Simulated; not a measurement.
# Bi3Nd, PBE: a self-consistent calculation at fixed positions

Program: an electronic-structure code (development build), plane waves with its own PAW datasets. The cell is a known structure type with other elements put in, then strained and with its atoms displaced. It was generated, and needn't be a real material.

## Input

Lengths are in Å, energies in eV and positions fractional. Keys for the starting density, mixing and convergence are left out.

```yaml
crystal:
  lattice:
    - [4.825573, -0.025565, -0.012434]
    - [-0.025565, 4.73797, 0.026054]
    - [-0.012434, 0.026054, 4.876539]
  atoms:
    - { symbol: Bi, position: [0.033113, 0.490937, 0.512408] }
    - { symbol: Bi, position: [0.484758, 0.013057, 0.511041] }
    - { symbol: Bi, position: [0.478115, 0.429153, 0.954601] }
    - { symbol: Nd, position: [0.088621, 0.957876, 0.030265] }
kpoints:
  mp_grid: { grid: [4, 4, 4], shift: [0.5, 0.5, 0.5] }
magnetization:
  spin_polarized: false
scf:
  occupations: { method: fermi_dirac }
  lower_state_search: "off"
hamiltonian:
  pseudopotentials: { kind: paw }
  xc: pbe
basis:
  ecutwfc: 420
```

## Result

- Free energy: -44519.6513 eV per cell, -11129.9128 eV per atom (its zero depends on the PAW datasets)
- Energy extrapolated to zero smearing: -44519.3609 eV per cell
- Valence electrons: 59
- k-points at the start of the run: 32
- Spin: not polarised

Electrons near each atom are the smooth valence density's integral over a sphere (radii in Å: Bi 1.40, Nd 1.40). The spheres may overlap, only waves up to 11 Å⁻¹ are summed, and the values aren't ionic charges.

| Atom | Electrons |
|---|---|
| Bi 1 | 12.92 |
| Bi 2 | 12.97 |
| Bi 3 | 13.00 |
| Nd 4 | 11.68 |

Long-wave Fourier components of the smooth valence density, as its integral over the cell times exp(-iG·r), in electrons:

| h k l | d, Å | Re | Im |
|---|---|---|---|
| 0 0 1 | 4.876 | -1.90 | 2.97 |
| 1 0 0 | 4.825 | -2.97 | -10.4 |
| 0 1 0 | 4.738 | -0.61 | -3.81 |
| 1 0 -1 | 3.439 | -1.88 | 1.15 |
| 1 0 1 | 3.421 | -2.38 | -6.16 |
| 0 1 1 | 3.416 | 0.91 | -4.28 |
| 1 -1 0 | 3.399 | -3.83 | -7.54 |
| 0 1 -1 | 3.380 | -2.18 | 3.16 |
| 1 1 0 | 3.363 | -3.13 | 3.81 |
| 1 -1 -1 | 2.803 | 25.1 | -7.23 |
| 1 1 1 | 2.774 | 24.0 | 0.68 |
| 1 -1 1 | 2.774 | 24.3 | -6.85 |
| 1 1 -1 | 2.763 | 26.9 | 1.53 |
| 0 0 2 | 2.438 | 21.5 | -0.26 |

This state isn't known to be the ground state.
